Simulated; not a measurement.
# Ca2Ir2Ga2H2, r2SCAN: a self-consistent calculation at fixed positions

Program: an electronic-structure code (development build), plane waves with its own PAW datasets. The cell is a known structure type with other elements put in, at an estimated volume. It was generated, and needn't be a real material.

## Input

Lengths are in Å, energies in eV and positions fractional. Keys for the starting density, mixing and convergence are left out.

```yaml
crystal:
  lattice:
    - [4.122941, 0.0, 0.0]
    - [0.0, 4.122941, 0.0]
    - [0.0, 0.0, 7.999155]
  atoms:
    - { symbol: Ca, position: [0.25, 0.25, 0.15473] }
    - { symbol: Ca, position: [0.75, 0.75, 0.84527] }
    - { symbol: Ir, position: [0.75, 0.25, 0.5] }
    - { symbol: Ir, position: [0.25, 0.75, 0.5] }
    - { symbol: Ga, position: [0.25, 0.25, 0.65441] }
    - { symbol: Ga, position: [0.75, 0.75, 0.34559] }
    - { symbol: H, position: [0.75, 0.25, 0.0] }
    - { symbol: H, position: [0.25, 0.75, 0.0] }
kpoints:
  mp_grid: { grid: [5, 5, 3], shift: [0.0, 0.0, 0.5] }
magnetization:
  spin_polarized: false
scf:
  occupations: { method: fermi_dirac }
  lower_state_search: "off"
hamiltonian:
  pseudopotentials: { kind: paw }
  xc: r2scan
basis:
  ecutwfc: 500
```

## Result

- Free energy: -35157.4743 eV per cell, -4394.6843 eV per atom (its zero depends on the PAW datasets)
- Energy extrapolated to zero smearing: -35157.4249 eV per cell
- Valence electrons: 82
- k-points at the start of the run: 12
- Spin: not polarised

Electrons near each atom are the smooth valence density's integral over a sphere (radii in Å: Ca 1.40, Ir 1.40, Ga 1.40, H 0.66). The spheres may overlap, only waves up to 11 Å⁻¹ are summed, and the values aren't ionic charges.

| Atom | Electrons |
|---|---|
| Ca 1 | 8.37 |
| Ca 2 | 8.37 |
| Ir 3 | 16.16 |
| Ir 4 | 16.16 |
| Ga 5 | 12.67 |
| Ga 6 | 12.67 |
| H 7 | 0.65 |
| H 8 | 0.65 |

Long-wave Fourier components of the smooth valence density, as its integral over the cell times exp(-iG·r), in electrons:

| h k l | d, Å | Re | Im |
|---|---|---|---|
| 0 0 1 | 7.999 | -33.3 | 0.00 |
| 0 0 2 | 4.000 | 14.3 | 0.00 |
| 0 1 1 | 3.665 | 5.82 | 0.00 |
| 0 1 -1 | 3.665 | -5.82 | 0.00 |
| 1 0 1 | 3.665 | 5.82 | 0.00 |
| 1 0 -1 | 3.665 | -5.82 | 0.00 |
| 1 1 0 | 2.915 | -7.80 | 0.00 |
| 1 -1 0 | 2.915 | 7.80 | 0.00 |
| 0 1 2 | 2.871 | -26.6 | 0.00 |
| 0 1 -2 | 2.871 | 26.6 | 0.00 |
| 1 0 2 | 2.871 | -26.6 | 0.00 |
| 1 0 -2 | 2.871 | 26.6 | 0.00 |
| 1 1 1 | 2.739 | -12.7 | 0.00 |
| 1 1 -1 | 2.739 | -12.7 | 0.00 |

This state isn't known to be the ground state.
